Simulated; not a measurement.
# TbB6, r2SCAN: a self-consistent calculation at fixed positions

Program: an electronic-structure code (development build), plane waves with its own PAW datasets. The cell is a known structure type with other elements put in, at an estimated volume. It was generated, and needn't be a real material.

## Input

Lengths are in Å, energies in eV and positions fractional. Keys for the starting density, mixing and convergence are left out.

```yaml
crystal:
  lattice:
    - [4.130104, 0.0, 0.0]
    - [0.0, 4.130104, 0.0]
    - [0.0, 0.0, 4.130104]
  atoms:
    - { symbol: Tb, position: [0.0, 0.0, 0.0] }
    - { symbol: B, position: [0.207, 0.5, 0.5] }
    - { symbol: B, position: [0.5, 0.207, 0.5] }
    - { symbol: B, position: [0.793, 0.5, 0.5] }
    - { symbol: B, position: [0.5, 0.793, 0.5] }
    - { symbol: B, position: [0.5, 0.5, 0.207] }
    - { symbol: B, position: [0.5, 0.5, 0.793] }
kpoints:
  mp_grid: { grid: [4, 4, 4], shift: [0.0, 0.0, 0.0] }
magnetization:
  spin_polarized: false
scf:
  occupations: { method: methfessel_paxton, width: 0.0132 }
hamiltonian:
  pseudopotentials: { kind: paw }
  xc: r2scan
basis:
  ecutwfc: 500
```

## Result

- Free energy: -10894.1745 eV per cell, -1556.3106 eV per atom (its zero depends on the PAW datasets)
- Energy extrapolated to zero smearing: -10894.1744 eV per cell
- Valence electrons: 37
- k-points at the start of the run: 36 (the crystal's symmetry wasn't imposed)
- Spin: not polarised

Electrons near each atom are the smooth valence density's integral over a sphere (radii in Å: Tb 1.40, B 1.15). The spheres may overlap, only waves up to 11 Å⁻¹ are summed, and the values aren't ionic charges.

| Atom | Electrons |
|---|---|
| Tb 1 | 16.70 |
| B 2 | 3.69 |
| B 3 | 3.69 |
| B 4 | 3.69 |
| B 5 | 3.69 |
| B 6 | 3.69 |
| B 7 | 3.69 |

Long-wave Fourier components of the smooth valence density, as its integral over the cell times exp(-iG·r), in electrons:

| h k l | d, Å | Re | Im |
|---|---|---|---|
| 0 0 1 | 4.130 | 7.02 | 0.00 |
| 0 1 0 | 4.130 | 7.02 | 0.00 |
| 1 0 0 | 4.130 | 7.02 | 0.00 |
| 0 1 1 | 2.920 | 12.6 | 0.00 |
| 0 1 -1 | 2.920 | 12.6 | 0.00 |
| 1 0 1 | 2.920 | 12.6 | 0.00 |
| 1 0 -1 | 2.920 | 12.6 | 0.00 |
| 1 1 0 | 2.920 | 12.6 | 0.00 |
| 1 -1 0 | 2.920 | 12.6 | 0.00 |
| 1 1 1 | 2.385 | 11.1 | 0.00 |
| 1 1 -1 | 2.385 | 11.1 | 0.00 |
| 1 -1 1 | 2.385 | 11.1 | 0.00 |
| 1 -1 -1 | 2.385 | 11.1 | 0.00 |
| 0 0 2 | 2.065 | 9.44 | 0.00 |

This state isn't known to be the ground state.
